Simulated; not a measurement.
# TmS2Rb, a composed functional: a self-consistent calculation at fixed positions

Program: an electronic-structure code (development build), plane waves with its own PAW datasets. The cell matches entry 4030788 of the Crystallography Open Database, at 1.042 times its volume per atom.

## Input

Lengths are in Å, energies in eV and positions fractional. Keys for the starting density, mixing and convergence are left out.

```yaml
crystal:
  lattice:
    - [2.037523, 3.529091, 0.0]
    - [-2.037523, 3.529091, 0.0]
    - [-2.037523, 1.17636, 7.71691]
  atoms:
    - { symbol: Tm, position: [0.5, 0.0, 0.5] }
    - { symbol: S, position: [0.2305, 0.539, 0.6915] }
    - { symbol: S, position: [0.7695, 0.461, 0.3085] }
    - { symbol: Rb, position: [0.0, 0.0, 0.0] }
kpoints:
  mp_grid: { grid: [5, 5, 3], shift: [0.0, 0.5, 0.5] }
magnetization:
  spin_polarized: false
scf:
  occupations: { method: cold, width: 0.0254 }
  lower_state_search: "off"
hamiltonian:
  pseudopotentials: { kind: paw }
  xc: { exchange: { pbe: 0.14, slater: 0.86 }, correlation: pbe }
basis:
  ecutwfc: 420
```

## Result

- Free energy: -17518.5185 eV per cell, -4379.6296 eV per atom (its zero depends on the PAW datasets)
- Energy extrapolated to zero smearing: -17518.5191 eV per cell
- Valence electrons: 44
- k-points at the start of the run: 24
- Spin: not polarised

Electrons near each atom are the smooth valence density's integral over a sphere (radii in Å: Tm 1.40, S 1.32, Rb 1.40). The spheres may overlap, only waves up to 11 Å⁻¹ are summed, and the values aren't ionic charges.

| Atom | Electrons |
|---|---|
| Tm 1 | 20.80 |
| S 2 | 5.21 |
| S 3 | 5.21 |
| Rb 4 | 7.44 |

Long-wave Fourier components of the smooth valence density, as its integral over the cell times exp(-iG·r), in electrons:

| h k l | d, Å | Re | Im |
|---|---|---|---|
| 0 0 1 | 7.717 | -17.5 | 0.00 |
| 0 0 2 | 3.858 | 17.6 | 0.00 |
| 0 1 1 | 3.489 | -11.2 | 0.00 |
| 1 0 0 | 3.489 | -11.2 | 0.00 |
| 1 1 0 | 3.489 | -11.2 | 0.00 |
| 0 1 0 | 3.376 | 15.4 | 0.00 |
| 1 0 -1 | 3.376 | 15.4 | 0.00 |
| 1 1 1 | 3.376 | 15.4 | 0.00 |
| 0 1 2 | 3.013 | 24.6 | 0.00 |
| 1 0 1 | 3.013 | 24.6 | 0.00 |
| 1 1 -1 | 3.013 | 24.6 | 0.00 |
| 0 1 -1 | 2.807 | -8.67 | 0.00 |
| 1 0 -2 | 2.807 | -8.67 | 0.00 |
| 1 1 2 | 2.807 | -8.67 | 0.00 |

This state isn't known to be the ground state.
